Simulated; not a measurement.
# P2Cs6O8, BLYP: a self-consistent calculation at fixed positions

Program: an electronic-structure code (development build), plane waves with its own PAW datasets. The cell is a known structure type with other elements put in, at an estimated volume. It was generated, and needn't be a real material.

## Input

Lengths are in Å, energies in eV and positions fractional. Keys for the starting density, mixing and convergence are left out.

```yaml
crystal:
  lattice:
    - [7.342422, 0.0, 0.0]
    - [0.0, 7.342422, 0.0]
    - [0.0, 0.0, 7.342422]
  atoms:
    - { symbol: P, position: [0.0, 0.0, 0.0] }
    - { symbol: P, position: [0.5, 0.5, 0.5] }
    - { symbol: Cs, position: [0.5, 0.25, 0.0] }
    - { symbol: Cs, position: [0.75, 0.0, 0.5] }
    - { symbol: Cs, position: [0.5, 0.75, 0.0] }
    - { symbol: Cs, position: [0.25, 0.0, 0.5] }
    - { symbol: Cs, position: [0.0, 0.5, 0.25] }
    - { symbol: Cs, position: [0.0, 0.5, 0.75] }
    - { symbol: O, position: [0.345, 0.345, 0.345] }
    - { symbol: O, position: [0.845, 0.155, 0.155] }
    - { symbol: O, position: [0.655, 0.655, 0.345] }
    - { symbol: O, position: [0.155, 0.845, 0.155] }
    - { symbol: O, position: [0.345, 0.655, 0.655] }
    - { symbol: O, position: [0.845, 0.845, 0.845] }
    - { symbol: O, position: [0.655, 0.345, 0.655] }
    - { symbol: O, position: [0.155, 0.155, 0.845] }
kpoints:
  mp_grid: { grid: [3, 3, 3], shift: [0.0, 0.0, 0.0] }
magnetization:
  spin_polarized: false
scf:
  occupations: { method: fermi_dirac }
  lower_state_search: "off"
hamiltonian:
  pseudopotentials: { kind: paw }
  xc: blyp
total_charge: 1
basis:
  ecutwfc: 420
```

## Result

- Free energy: -40216.2877 eV per cell, -2513.5180 eV per atom (its zero depends on the PAW datasets)
- Energy extrapolated to zero smearing: -40216.1314 eV per cell
- Valence electrons: 111
- k-points at the start of the run: 4
- Spin: not polarised

Electrons near each atom are the smooth valence density's integral over a sphere (radii in Å: P 1.39, Cs 1.40, O 0.95). The spheres may overlap, only waves up to 11 Å⁻¹ are summed, and the values aren't ionic charges.

| Atom | Electrons |
|---|---|
| P 1 | 4.48 |
| P 2 | 4.48 |
| Cs 3 | 6.70 |
| Cs 4 | 6.70 |
| Cs 5 | 6.70 |
| Cs 6 | 6.70 |
| Cs 7 | 6.70 |
| Cs 8 | 6.70 |
| O 9 | 5.46 |
| O 10 | 5.46 |
| O 11 | 5.46 |
| O 12 | 5.46 |
| O 13 | 5.46 |
| O 14 | 5.46 |
| O 15 | 5.46 |
| O 16 | 5.46 |

Long-wave Fourier components of the smooth valence density, as its integral over the cell times exp(-iG·r), in electrons:

| h k l | d, Å | Re | Im |
|---|---|---|---|
| 0 1 1 | 5.192 | 8.56 | 0.00 |
| 0 1 -1 | 5.192 | 8.56 | 0.00 |
| 1 0 1 | 5.192 | 8.56 | 0.00 |
| 1 0 -1 | 5.192 | 8.56 | 0.00 |
| 1 1 0 | 5.192 | 8.56 | 0.00 |
| 1 -1 0 | 5.192 | 8.56 | 0.00 |
| 0 0 2 | 3.671 | -2.06 | 0.00 |
| 0 2 0 | 3.671 | -2.06 | 0.00 |
| 2 0 0 | 3.671 | -2.06 | 0.00 |
| 0 1 2 | 3.284 | 14.3 | 0.00 |
| 0 1 -2 | 3.284 | 14.3 | 0.00 |
| 0 2 1 | 3.284 | -14.3 | 0.00 |
| 0 2 -1 | 3.284 | -14.3 | 0.00 |
| 1 0 2 | 3.284 | -14.3 | 0.00 |

This state isn't known to be the ground state.
